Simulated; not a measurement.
# CrO2H, a composed functional: a self-consistent calculation at fixed positions

Program: an electronic-structure code (development build), plane waves with its own PAW datasets. The cell is strained, with displaced atoms. It was generated, and needn't be a real material.

## Input

Lengths are in Å, energies in eV and positions fractional. Keys for the starting density, mixing and convergence are left out.

```yaml
crystal:
  lattice:
    - [2.986707, 0.081982, -0.007233]
    - [-1.422355, 2.564684, 0.043111]
    - [-0.05822, -1.668466, 4.538944]
  atoms:
    - { symbol: Cr, position: [0.981887, 0.996868, 0.987448], spin: 3.0 }
    - { symbol: O, position: [0.614852, 0.202946, 0.794808], spin: 0.0 }
    - { symbol: O, position: [0.414416, 0.783236, 0.234675], spin: 0.0 }
    - { symbol: H, position: [0.523474, 0.987439, 0.47179], spin: 0.0 }
kpoints:
  mp_grid: { grid: [4, 4, 2], shift: [0, 0, 0] }
magnetization:
  spin_polarized: true
scf:
  occupations: { method: fermi_dirac, width: 0.0269 }
hamiltonian:
  pseudopotentials: { kind: paw }
  xc:
    exchange: pbe
    correlation: pbe
    exx: { coeff: 0.401, omega: 0.104 }
basis:
  ecutwfc: 420
```

## Result

The hybrid ran on the mesh above. Its free energy and density were then corrected to a 7×7×4 mesh, by adding the change that a PBE run showed between the two meshes.

- Free energy: -4529.1278 eV per cell, -1132.2819 eV per atom (its zero depends on the PAW datasets)
- Valence electrons: 27
- k-points at the start of the run: 20
- Spin: collinear
- Total spin moment of the cell: about 3.0 μB

Electrons near each atom are the smooth valence density's integral over a sphere (radii in Å: Cr 1.40, O 0.95, H 0.66). The spheres may overlap, only waves up to 11 Å⁻¹ are summed, and the values aren't ionic charges. The spin moments are the program's own, from other spheres that don't overlap.

| Atom | Electrons | Spin moment, μB |
|---|---|---|
| Cr 1 | 14.05 | 2.36 |
| O 2 | 5.88 | 0.01 |
| O 3 | 5.89 | 0.00 |
| H 4 | 0.81 | 0.00 |

Long-wave Fourier components of the smooth valence density, as the integral over the cell of the density times exp(-iG·r), in electrons:

| h k l | d, Å | Re | Im |
|---|---|---|---|
| 0 0 1 | 4.564 | 12.6 | 0.57 |
| 1 0 0 | 2.608 | 1.30 | 1.65 |
| 0 1 -1 | 2.542 | 0.61 | -1.46 |
| 1 -1 0 | 2.496 | 1.64 | 1.65 |
| 1 0 -1 | 2.464 | 11.7 | 0.19 |
| 0 1 0 | 2.457 | 10.3 | 0.26 |
| 1 -1 1 | 2.357 | 11.4 | 0.47 |
| 0 0 2 | 2.282 | 1.16 | 2.56 |
| 1 0 1 | 2.107 | 2.46 | 2.27 |
| 1 -1 -1 | 2.054 | 2.23 | 0.19 |
| 0 1 -2 | 2.042 | 3.39 | -1.87 |
| 0 1 1 | 1.915 | 11.8 | 0.25 |
| 1 0 -2 | 1.895 | 11.5 | 0.37 |
| 1 -1 2 | 1.840 | 10.4 | -0.19 |

This state isn't known to be the ground state. The atoms' spin moments are those before the correction to the finer mesh. A hybrid can settle in a wrong state on a partly filled d or f shell, so these values are doubtful.
